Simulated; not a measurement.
# Co3S2Ge2, a composed functional: a self-consistent calculation at fixed positions

Program: an electronic-structure code (development build), plane waves with its own PAW datasets. The cell is a known structure type with other elements put in, at an estimated volume. It was generated, and needn't be a real material.

## Input

Lengths are in Å, energies in eV and positions fractional. Keys for the starting density, mixing and convergence are left out.

```yaml
crystal:
  lattice:
    - [2.577746, 4.464782, 0.0]
    - [-2.577746, 4.464782, 0.0]
    - [0.0, -2.976518, 4.210886]
  atoms:
    - { symbol: Co, position: [0.0, 0.0, 0.5] }
    - { symbol: Co, position: [0.5, 0.0, 0.5] }
    - { symbol: Co, position: [0.0, 0.5, 0.5] }
    - { symbol: S, position: [0.283, 0.283, 0.849] }
    - { symbol: S, position: [0.717, 0.717, 0.151] }
    - { symbol: Ge, position: [0.5, 0.5, 0.5] }
    - { symbol: Ge, position: [0.0, 0.0, 0.0] }
kpoints:
  mp_grid: { grid: [4, 4, 4], shift: [0.0, 0.0, 0.0] }
magnetization:
  spin_polarized: false
scf:
  occupations: { method: fermi_dirac }
  lower_state_search: "off"
hamiltonian:
  pseudopotentials: { kind: paw }
  xc:
    exchange: { pbe: { weight: 1.0, kappa: 0.96, mu: 0.2664 } }
    correlation: pbe
basis:
  ecutwfc: 420
```

## Result

- Free energy: -25901.9029 eV per cell, -3700.2718 eV per atom (its zero depends on the PAW datasets)
- Energy extrapolated to zero smearing: -25901.8239 eV per cell
- Valence electrons: 91
- k-points at the start of the run: 13
- Spin: not polarised

Electrons near each atom are the smooth valence density's integral over a sphere (radii in Å: Co 1.39, S 1.32, Ge 1.40). The spheres may overlap, only waves up to 11 Å⁻¹ are summed, and the values aren't ionic charges.

| Atom | Electrons |
|---|---|
| Co 1 | 17.47 |
| Co 2 | 17.47 |
| Co 3 | 17.47 |
| S 4 | 5.83 |
| S 5 | 5.83 |
| Ge 6 | 12.87 |
| Ge 7 | 12.81 |

Long-wave Fourier components of the smooth valence density, as its integral over the cell times exp(-iG·r), in electrons:

| h k l | d, Å | Re | Im |
|---|---|---|---|
| 0 0 1 | 4.211 | -38.8 | 0.00 |
| 0 1 0 | 4.210 | 12.8 | 0.00 |
| 1 0 0 | 4.210 | 12.8 | 0.00 |
| 1 1 -1 | 4.210 | 12.8 | 0.00 |
| 1 1 0 | 3.646 | 1.24 | 0.00 |
| 0 1 -1 | 3.646 | 1.24 | 0.00 |
| 1 0 -1 | 3.646 | 1.24 | 0.00 |
| 0 1 1 | 2.578 | 8.54 | 0.00 |
| 1 0 1 | 2.578 | 8.54 | 0.00 |
| 1 1 -2 | 2.578 | 8.54 | 0.00 |
| 1 2 -1 | 2.578 | 9.72 | 0.00 |
| 1 -1 0 | 2.578 | 9.72 | 0.00 |
| 2 1 -1 | 2.578 | 9.72 | 0.00 |
| 1 1 1 | 2.199 | 8.12 | 0.00 |

This state isn't known to be the ground state.
